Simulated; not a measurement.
# Ag4As6Br2, r2SCAN: a self-consistent calculation at fixed positions

Program: an electronic-structure code (development build), plane waves with its own PAW datasets. The cell is a known structure type with other elements put in, then strained and with its atoms displaced. It was generated, and needn't be a real material.

## Input

Lengths are in Å, energies in eV and positions fractional. Keys for the starting density, mixing and convergence are left out.

```yaml
crystal:
  lattice:
    - [3.991872, 4.508059, -0.015283]
    - [4.047768, -4.557289, -0.018603]
    - [1.550519, -0.012062, -7.540613]
  atoms:
    - { symbol: Ag, position: [0.140727, 0.851307, 0.982917] }
    - { symbol: Ag, position: [0.831617, 0.185636, 0.503928] }
    - { symbol: Ag, position: [0.623077, 0.3589, 0.932289] }
    - { symbol: Ag, position: [0.393337, 0.65375, 0.395654] }
    - { symbol: As, position: [0.15975, 0.080025, 0.692879] }
    - { symbol: As, position: [0.062511, 0.169972, 0.179403] }
    - { symbol: As, position: [0.03835, 0.44494, 0.978387] }
    - { symbol: As, position: [0.460222, 0.036332, 0.441856] }
    - { symbol: As, position: [0.422771, 0.32054, 0.228656] }
    - { symbol: As, position: [0.286855, 0.421243, 0.758738] }
    - { symbol: Br, position: [0.588229, 0.885086, 0.965443] }
    - { symbol: Br, position: [0.911591, 0.634239, 0.466848] }
kpoints:
  mp_grid: { grid: [3, 3, 3], shift: [0.0, 0.5, 0.5] }
magnetization:
  spin_polarized: false
scf:
  occupations: { method: gaussian, width: 0.0398 }
  lower_state_search: "off"
hamiltonian:
  pseudopotentials: { kind: paw }
  xc: r2scan
basis:
  ecutwfc: 500
```

## Result

- Free energy: -65186.8607 eV per cell, -5432.2384 eV per atom (its zero depends on the PAW datasets)
- Energy extrapolated to zero smearing: -65186.8576 eV per cell
- Valence electrons: 180
- k-points at the start of the run: 14
- Spin: not polarised

Electrons near each atom are the smooth valence density's integral over a sphere (radii in Å: Ag 1.40, As 1.40, Br 1.40). The spheres may overlap, only waves up to 11 Å⁻¹ are summed, and the values aren't ionic charges.

| Atom | Electrons |
|---|---|
| Ag 1 | 18.16 |
| Ag 2 | 18.07 |
| Ag 3 | 18.12 |
| Ag 4 | 18.06 |
| As 5 | 14.21 |
| As 6 | 14.35 |
| As 7 | 14.73 |
| As 8 | 14.35 |
| As 9 | 14.39 |
| As 10 | 14.43 |
| Br 11 | 6.08 |
| Br 12 | 6.07 |

Long-wave Fourier components of the smooth valence density, as its integral over the cell times exp(-iG·r), in electrons:

| h k l | d, Å | Re | Im |
|---|---|---|---|
| 0 0 1 | 7.534 | 6.45 | -3.62 |
| 0 1 0 | 5.977 | -2.00 | -37.0 |
| 1 0 0 | 5.907 | -1.69 | -32.9 |
| 0 1 1 | 5.086 | -15.6 | -3.48 |
| 1 0 1 | 5.040 | 19.6 | 4.33 |
| 1 -1 0 | 4.532 | -0.68 | 1.93 |
| 0 1 -1 | 4.362 | -19.3 | 2.06 |
| 1 0 -1 | 4.336 | 16.0 | -19.7 |
| 1 1 0 | 3.934 | 25.2 | -4.73 |
| 1 -1 -1 | 3.885 | -1.49 | -28.5 |
| 1 -1 1 | 3.883 | 14.4 | -25.4 |
| 1 1 1 | 3.825 | -0.68 | 4.56 |
| 0 0 2 | 3.767 | 30.7 | 23.2 |
| 0 1 2 | 3.439 | -10.8 | -0.51 |

This state isn't known to be the ground state.
